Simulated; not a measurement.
# AgAlSe2, r2SCAN: a self-consistent calculation at fixed positions

Program: an electronic-structure code (development build), plane waves with its own PAW datasets. The cell is a known structure type with other elements put in, at an estimated volume. It was generated, and needn't be a real material.

## Input

Lengths are in Å, energies in eV and positions fractional. Keys for the starting density, mixing and convergence are left out.

```yaml
crystal:
  lattice:
    - [3.687645, 0.0, 0.0]
    - [-1.843823, 3.193596, 0.0]
    - [0.0, 0.0, 7.206712]
  atoms:
    - { symbol: Ag, position: [0.3333, 0.6667, 0.545] }
    - { symbol: Al, position: [0.0, 0.0, 0.0] }
    - { symbol: Se, position: [0.3333, 0.6667, 0.186] }
    - { symbol: Se, position: [0.6667, 0.3333, 0.814] }
kpoints:
  mp_grid: { grid: [6, 6, 3], shift: [0.0, 0.0, 0.0] }
magnetization:
  spin_polarized: false
scf:
  occupations: { method: fermi_dirac }
  lower_state_search: "off"
hamiltonian:
  pseudopotentials: { kind: paw }
  xc: r2scan
basis:
  ecutwfc: 500
```

## Result

- Free energy: -19103.0642 eV per cell, -4775.7660 eV per atom (its zero depends on the PAW datasets)
- Energy extrapolated to zero smearing: -19103.0641 eV per cell
- Valence electrons: 54
- k-points at the start of the run: 34
- Spin: not polarised

Electrons near each atom are the smooth valence density's integral over a sphere (radii in Å: Ag 1.40, Al 1.40, Se 1.40). The spheres may overlap, only waves up to 11 Å⁻¹ are summed, and the values aren't ionic charges.

| Atom | Electrons |
|---|---|
| Ag 1 | 17.89 |
| Al 2 | 2.22 |
| Se 3 | 15.24 |
| Se 4 | 15.25 |

Long-wave Fourier components of the smooth valence density, as the integral over the cell of the density times exp(-iG·r), in electrons:

| h k l | d, Å | Re | Im |
|---|---|---|---|
| 0 0 1 | 7.207 | -3.01 | 4.84 |
| 0 0 2 | 3.603 | -4.03 | -7.61 |
| 0 1 0 | 3.194 | -17.4 | 11.4 |
| 1 0 0 | 3.194 | -17.4 | -11.4 |
| 1 -1 0 | 3.194 | -17.4 | 11.4 |
| 0 1 1 | 2.920 | 16.3 | -12.1 |
| 0 1 -1 | 2.920 | -12.0 | -8.58 |
| 1 0 1 | 2.920 | -12.0 | 8.58 |
| 1 0 -1 | 2.920 | 16.3 | 12.1 |
| 1 -1 1 | 2.920 | 16.3 | -12.1 |
| 1 -1 -1 | 2.920 | -12.0 | -8.57 |
| 0 0 3 | 2.402 | -24.2 | 7.81 |
| 0 1 2 | 2.390 | 18.3 | 10.4 |
| 0 1 -2 | 2.390 | -14.4 | 4.86 |

This state isn't known to be the ground state.
